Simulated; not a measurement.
# OH, LDA: a self-consistent calculation at fixed positions

Program: an electronic-structure code (development build), plane waves with its own PAW datasets. The system is an isolated atom, molecule or cluster in a periodic box.

## Input

Lengths are in Å, energies in eV and positions fractional. Keys for the starting density, mixing and convergence are left out.

```yaml
crystal:
  lattice:
    - [8.232804, 0.0, 0.0]
    - [0.0, 9.037814, 0.0]
    - [0.0, 0.0, 8.991407]
  atoms:
    - { symbol: O, position: [0.51072162, 0.52355438, 0.549934315], spin: 1.0 }
    - { symbol: H, position: [0.48927838, 0.47644562, 0.450065685] }
kpoints:
  mp_grid: { grid: [1, 1, 1], shift: [0.0, 0.0, 0.0] }
magnetization:
  spin_polarized: true
scf:
  occupations: { method: fermi_dirac }
hamiltonian:
  pseudopotentials: { kind: paw }
  xc: lda
basis:
  ecutwfc: 420
```

## Result

- Free energy: -567.0499 eV per cell, -283.5250 eV per atom (its zero depends on the PAW datasets)
- Energy extrapolated to zero smearing: -566.9806 eV per cell
- Valence electrons: 7
- k-points at the start of the run: 1
- Spin: collinear
- Total spin moment of the cell: about 1.0 μB

Electrons near each atom are the smooth valence density's integral over a sphere (radii in Å: O 0.95, H 0.66). The spheres may overlap, only waves up to 11 Å⁻¹ are summed, and the values aren't ionic charges. The spin moments are the program's own, from other spheres that don't overlap.

| Atom | Electrons | Spin moment, μB |
|---|---|---|
| O 1 | 5.44 | 0.35 |
| H 2 | 0.94 | -0.01 |

Long-wave Fourier components of the smooth valence density, as its integral over the cell times exp(-iG·r), in electrons:

| h k l | d, Å | Re | Im |
|---|---|---|---|
| 0 1 0 | 9.038 | -6.62 | 0.80 |
| 0 0 1 | 8.991 | -6.37 | 1.68 |
| 1 0 0 | 8.233 | -6.62 | 0.36 |
| 0 1 1 | 6.374 | 5.75 | -2.32 |
| 0 1 -1 | 6.374 | 6.32 | 0.86 |
| 1 1 0 | 6.086 | 6.21 | -1.10 |
| 1 -1 0 | 6.086 | 6.33 | 0.41 |
| 1 0 1 | 6.072 | 5.91 | -1.92 |
| 1 0 -1 | 6.072 | 6.16 | 1.26 |
| 1 1 1 | 5.040 | -5.28 | 2.49 |
| 1 1 -1 | 5.040 | -6.05 | -0.48 |
| 1 -1 1 | 5.040 | -5.92 | 1.14 |
| 1 -1 -1 | 5.040 | -5.63 | -1.90 |
| 0 2 0 | 4.519 | 5.64 | -1.39 |

This state isn't known to be the ground state.
